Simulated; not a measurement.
# YbN5H15, a composed functional: a self-consistent calculation at fixed positions

Program: an electronic-structure code (development build), plane waves with its own PAW datasets. The system is an isolated atom, molecule or cluster in a periodic box.

## Input

Lengths are in Å, energies in eV and positions fractional. Keys for the starting density, mixing and convergence are left out.

```yaml
crystal:
  lattice:
    - [16.85456, 0.0, 0.0]
    - [0.0, 17.027017, 0.0]
    - [0.0, 0.0, 16.66923]
  atoms:
    - { symbol: Yb, position: [0.496065502, 0.508783173, 0.519595134], spin: 1 }
    - { symbol: "N", position: [0.623262877, 0.567185827, 0.546525828] }
    - { symbol: H, position: [0.661439541, 0.529054299, 0.567358728] }
    - { symbol: H, position: [0.646593225, 0.595929314, 0.497673682] }
    - { symbol: H, position: [0.619028947, 0.608912489, 0.592522509] }
    - { symbol: "N", position: [0.390381814, 0.500066016, 0.624120839] }
    - { symbol: H, position: [0.398662195, 0.448593636, 0.657675385] }
    - { symbol: H, position: [0.396415816, 0.545527097, 0.656752051] }
    - { symbol: H, position: [0.338560459, 0.500397185, 0.594211553] }
    - { symbol: "N", position: [0.471338985, 0.445626085, 0.388052747] }
    - { symbol: H, position: [0.488487736, 0.391608698, 0.386227316] }
    - { symbol: H, position: [0.415833913, 0.451288051, 0.373419102] }
    - { symbol: H, position: [0.502186781, 0.477453899, 0.342324615] }
    - { symbol: "N", position: [0.549294414, 0.378223405, 0.563150125] }
    - { symbol: H, position: [0.538832359, 0.373534021, 0.625291479] }
    - { symbol: H, position: [0.520555566, 0.335131371, 0.536698505] }
    - { symbol: H, position: [0.610014502, 0.37692477, 0.559705539] }
    - { symbol: "N", position: [0.446142477, 0.630062632, 0.472156206] }
    - { symbol: H, position: [0.420193528, 0.660976709, 0.514636746] }
    - { symbol: H, position: [0.488648144, 0.664868629, 0.445481558] }
    - { symbol: H, position: [0.402562657, 0.620146975, 0.427070262] }
kpoints:
  mp_grid: { grid: [1, 1, 1], shift: [0.0, 0.0, 0.0] }
magnetization:
  spin_polarized: true
scf:
  occupations: { method: methfessel_paxton, width: 0.0148 }
hamiltonian:
  pseudopotentials: { kind: paw }
  xc: { exchange: { slater: 0.65, rpw86: 0.35 }, correlation: lda }
basis:
  ecutwfc: 420
```

## Result

- Free energy: -15846.6342 eV per cell, -754.6016 eV per atom (its zero depends on the PAW datasets)
- Energy extrapolated to zero smearing: -15846.6342 eV per cell
- Valence electrons: 64
- k-points at the start of the run: 1
- Spin: collinear, with every site's spin moment under 0.01 μB

Electrons near each atom are the smooth valence density's integral over a sphere (radii in Å: Yb 1.40, N 1.02, H 0.66). The spheres may overlap, only waves up to 11 Å⁻¹ are summed, and the values aren't ionic charges.

| Atom | Electrons |
|---|---|
| Yb 1 | 22.18 |
| N 2 | 5.49 |
| H 3 | 1.03 |
| H 4 | 0.93 |
| H 5 | 0.89 |
| N 6 | 5.52 |
| H 7 | 0.89 |
| H 8 | 1.08 |
| H 9 | 0.97 |
| N 10 | 5.53 |
| H 11 | 1.05 |
| H 12 | 1.04 |
| H 13 | 0.86 |
| N 14 | 5.47 |
| H 15 | 0.89 |
| H 16 | 1.01 |
| H 17 | 0.93 |
| N 18 | 5.47 |
| H 19 | 1.01 |
| H 20 | 0.92 |
| H 21 | 0.87 |

Long-wave Fourier components of the smooth valence density, as its integral over the cell times exp(-iG·r), in electrons:

| h k l | d, Å | Re | Im |
|---|---|---|---|
| 0 1 0 | 17.027 | -56.2 | 2.26 |
| 1 0 0 | 16.855 | -57.1 | -1.68 |
| 0 0 1 | 16.669 | -56.6 | 7.19 |
| 1 1 0 | 11.979 | 51.2 | 0.72 |
| 1 -1 0 | 11.979 | 49.4 | 3.10 |
| 0 1 1 | 11.911 | 50.2 | -9.73 |
| 0 1 -1 | 11.911 | 49.2 | 3.63 |
| 1 0 1 | 11.852 | 50.5 | -4.88 |
| 1 0 -1 | 11.852 | 51.3 | 5.32 |
| 1 1 1 | 9.727 | -46.4 | 6.27 |
| 1 1 -1 | 9.727 | -44.9 | -3.12 |
| 1 -1 1 | 9.727 | -43.4 | 2.31 |
| 1 -1 -1 | 9.727 | -44.2 | -7.20 |
| 0 2 0 | 8.514 | 38.4 | -3.31 |

This state isn't known to be the ground state.
